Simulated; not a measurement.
# Rb2SeCl6, r2SCAN: a self-consistent calculation at fixed positions

Program: an electronic-structure code (development build), plane waves with its own PAW datasets. The cell is a known structure type with other elements put in, at an estimated volume. It was generated, and needn't be a real material.

## Input

Lengths are in Å, energies in eV and positions fractional. Keys for the starting density, mixing and convergence are left out.

```yaml
crystal:
  lattice:
    - [0.0, 5.143112, 5.143112]
    - [5.143112, 0.0, 5.143112]
    - [5.143112, 5.143112, 0.0]
  atoms:
    - { symbol: Rb, position: [0.25, 0.25, 0.25] }
    - { symbol: Rb, position: [0.75, 0.75, 0.75] }
    - { symbol: Se, position: [0.0, 0.0, 0.0] }
    - { symbol: Cl, position: [0.755, 0.245, 0.245] }
    - { symbol: Cl, position: [0.245, 0.755, 0.245] }
    - { symbol: Cl, position: [0.245, 0.755, 0.755] }
    - { symbol: Cl, position: [0.755, 0.245, 0.755] }
    - { symbol: Cl, position: [0.245, 0.245, 0.755] }
    - { symbol: Cl, position: [0.755, 0.755, 0.245] }
kpoints:
  mp_grid: { grid: [3, 3, 3], shift: [0.0, 0.0, 0.0] }
magnetization:
  spin_polarized: false
scf:
  occupations: { method: fermi_dirac }
  lower_state_search: "off"
hamiltonian:
  pseudopotentials: { kind: paw }
  xc: r2scan
basis:
  ecutwfc: 500
```

## Result

- Free energy: -18546.8769 eV per cell, -2060.7641 eV per atom (its zero depends on the PAW datasets)
- Energy extrapolated to zero smearing: -18546.8769 eV per cell
- Valence electrons: 76
- k-points at the start of the run: 4
- Spin: not polarised

Electrons near each atom are the smooth valence density's integral over a sphere (radii in Å: Rb 1.40, Se 1.40, Cl 1.28). The spheres may overlap, only waves up to 11 Å⁻¹ are summed, and the values aren't ionic charges.

| Atom | Electrons |
|---|---|
| Rb 1 | 7.42 |
| Rb 2 | 7.42 |
| Se 3 | 14.56 |
| Cl 4 | 6.14 |
| Cl 5 | 6.14 |
| Cl 6 | 6.14 |
| Cl 7 | 6.14 |
| Cl 8 | 6.14 |
| Cl 9 | 6.14 |

Long-wave Fourier components of the smooth valence density, as its integral over the cell times exp(-iG·r), in electrons:

| h k l | d, Å | Re | Im |
|---|---|---|---|
| 0 0 1 | 5.939 | 15.1 | 0.00 |
| 0 1 0 | 5.939 | 15.1 | 0.00 |
| 1 0 0 | 5.939 | 15.1 | 0.00 |
| 1 1 1 | 5.939 | 15.1 | 0.00 |
| 0 1 1 | 5.143 | 11.4 | 0.00 |
| 1 0 1 | 5.143 | 11.4 | 0.00 |
| 1 1 0 | 5.143 | 11.4 | 0.00 |
| 1 2 1 | 3.637 | 13.1 | 0.00 |
| 2 1 1 | 3.637 | 13.1 | 0.00 |
| 0 1 -1 | 3.637 | 13.1 | 0.00 |
| 1 0 -1 | 3.637 | 13.1 | 0.00 |
| 1 1 2 | 3.637 | 13.1 | 0.00 |
| 1 -1 0 | 3.637 | 13.1 | 0.00 |
| 0 1 2 | 3.101 | 10.6 | 0.00 |

This state isn't known to be the ground state.
